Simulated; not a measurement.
# SSm, a composed functional: a self-consistent calculation at fixed positions

Program: an electronic-structure code (development build), plane waves with its own PAW datasets. The cell is a known structure type with other elements put in, at an estimated volume. It was generated, and needn't be a real material.

## Input

Lengths are in Å, energies in eV and positions fractional. Keys for the starting density, mixing and convergence are left out.

```yaml
crystal:
  lattice:
    - [0.0, 2.931089, 2.931089]
    - [2.931089, 0.0, 2.931089]
    - [2.931089, 2.931089, 0.0]
  atoms:
    - { symbol: S, position: [0.5, 0.5, 0.5] }
    - { symbol: Sm, position: [0.0, 0.0, 0.0], spin: 5.0 }
kpoints:
  mp_grid: { grid: [5, 5, 5], shift: [0, 0, 0] }
magnetization:
  spin_polarized: true
scf:
  occupations: { method: fermi_dirac }
hamiltonian:
  pseudopotentials: { kind: paw }
  xc: { exchange: pbesol, correlation: pbesol, exx: { coeff: 0.278 } }
basis:
  ecutwfc: 420
```

## Result

- Free energy: -9072.3748 eV per cell, -4536.1874 eV per atom (its zero depends on the PAW datasets)
- Energy extrapolated to zero smearing: -9072.3740 eV per cell
- Valence electrons: 22
- k-points at the start of the run: 10
- Spin: collinear
- Total spin moment of the cell: about 6.0 μB

Electrons near each atom are the smooth valence density's integral over a sphere (radii in Å: S 1.32, Sm 1.40). The spheres may overlap, only waves up to 11 Å⁻¹ are summed, and the values aren't ionic charges. The spin moments are the program's own, from other spheres that don't overlap.

| Atom | Electrons | Spin moment, μB |
|---|---|---|
| S 1 | 5.42 | -0.06 |
| Sm 2 | 13.83 | 5.84 |

Long-wave Fourier components of the smooth valence density, as its integral over the cell times exp(-iG·r), in electrons:

| h k l | d, Å | Re | Im |
|---|---|---|---|
| 0 0 1 | 3.385 | 6.58 | 0.00 |
| 0 1 0 | 3.385 | 6.57 | 0.00 |
| 1 0 0 | 3.385 | 6.58 | 0.00 |
| 1 1 1 | 3.385 | 6.58 | 0.00 |
| 0 1 1 | 2.931 | 11.3 | 0.00 |
| 1 0 1 | 2.931 | 11.3 | 0.00 |
| 1 1 0 | 2.931 | 11.3 | 0.00 |
| 0 1 -1 | 2.073 | 6.52 | 0.00 |
| 1 0 -1 | 2.073 | 6.50 | 0.00 |
| 1 1 2 | 2.073 | 6.50 | 0.00 |
| 1 -1 0 | 2.073 | 6.52 | 0.00 |
| 1 2 1 | 2.073 | 6.52 | 0.00 |
| 2 1 1 | 2.073 | 6.50 | 0.00 |
| 0 1 2 | 1.768 | 3.84 | 0.00 |

This state isn't known to be the ground state. An open f shell has many self-consistent states, and a run often ends in a higher one.
